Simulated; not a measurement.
# Mn2P2, r2SCAN +U: a self-consistent calculation at fixed positions

Program: an electronic-structure code (development build), plane waves with its own PAW datasets. The cell is a known structure type with other elements put in, at an estimated volume. It was generated, and needn't be a real material.

## Input

Lengths are in Å, energies in eV and positions fractional. Keys for the starting density, mixing and convergence are left out.

```yaml
crystal:
  lattice:
    - [2.56141363, 2.56141363, 0.0]
    - [-2.56141363, 2.56141363, 0.0]
    - [0.0, 0.0, 5.12282725]
  atoms:
    - { symbol: Mn, position: [0.0, 0.0, 0.0], spin: 4.0 }
    - { symbol: Mn, position: [0.5, 0.5, 0.5], spin: 4.0 }
    - { symbol: P, position: [0.0, 0.0, 0.5] }
    - { symbol: P, position: [0.5, 0.5, 0.0] }
kpoints:
  mp_grid: { grid: [5, 5, 4], shift: [0.0, 0.0, 0.0] }
magnetization:
  spin_polarized: true
scf:
  occupations: { method: fermi_dirac, width: 0.0836 }
hamiltonian:
  pseudopotentials: { kind: paw }
  xc: r2scan
  hubbard:
    projectors: all-electron-ortho-atomic
    sites: [{ species: Mn, l: d, u_eff: 3.65 }]
basis:
  ecutwfc: 500
```

## Result

- Free energy: -9325.7984 eV per cell, -2331.4496 eV per atom (its zero depends on the PAW datasets)
- Energy extrapolated to zero smearing: -9325.7879 eV per cell
- Valence electrons: 40
- k-points at the start of the run: 18
- Spin: collinear
- Total spin moment of the cell: about 8.1 μB

Electrons near each atom are the smooth valence density's integral over a sphere (radii in Å: Mn 1.40, P 1.39). The spheres may overlap, only waves up to 11 Å⁻¹ are summed, and the values aren't ionic charges. The spin moments are the program's own, from other spheres that don't overlap.

| Atom | Electrons | Spin moment, μB |
|---|---|---|
| Mn 1 | 14.10 | 4.25 |
| Mn 2 | 14.10 | 4.25 |
| P 3 | 4.64 | -0.35 |
| P 4 | 4.64 | -0.35 |

Long-wave Fourier components of the smooth valence density, as the integral over the cell of the density times exp(-iG·r), in electrons:

| h k l | d, Å | Re | Im |
|---|---|---|---|
| 0 1 1 | 2.958 | 16.9 | 0.00 |
| 0 1 -1 | 2.958 | 16.9 | 0.00 |
| 1 0 1 | 2.958 | 16.9 | 0.00 |
| 1 0 -1 | 2.958 | 16.9 | 0.00 |
| 1 1 0 | 2.561 | 20.9 | 0.00 |
| 1 -1 0 | 2.561 | 20.9 | 0.00 |
| 0 0 2 | 2.561 | 20.9 | 0.00 |
| 0 2 0 | 1.811 | 13.6 | 0.00 |
| 2 0 0 | 1.811 | 13.6 | 0.00 |
| 1 1 2 | 1.811 | 13.7 | 0.00 |
| 1 1 -2 | 1.811 | 13.7 | 0.00 |
| 1 -1 2 | 1.811 | 13.7 | 0.00 |
| 1 -1 -2 | 1.811 | 13.7 | 0.00 |
| 1 2 1 | 1.545 | 11.4 | 0.00 |

This state isn't known to be the ground state.
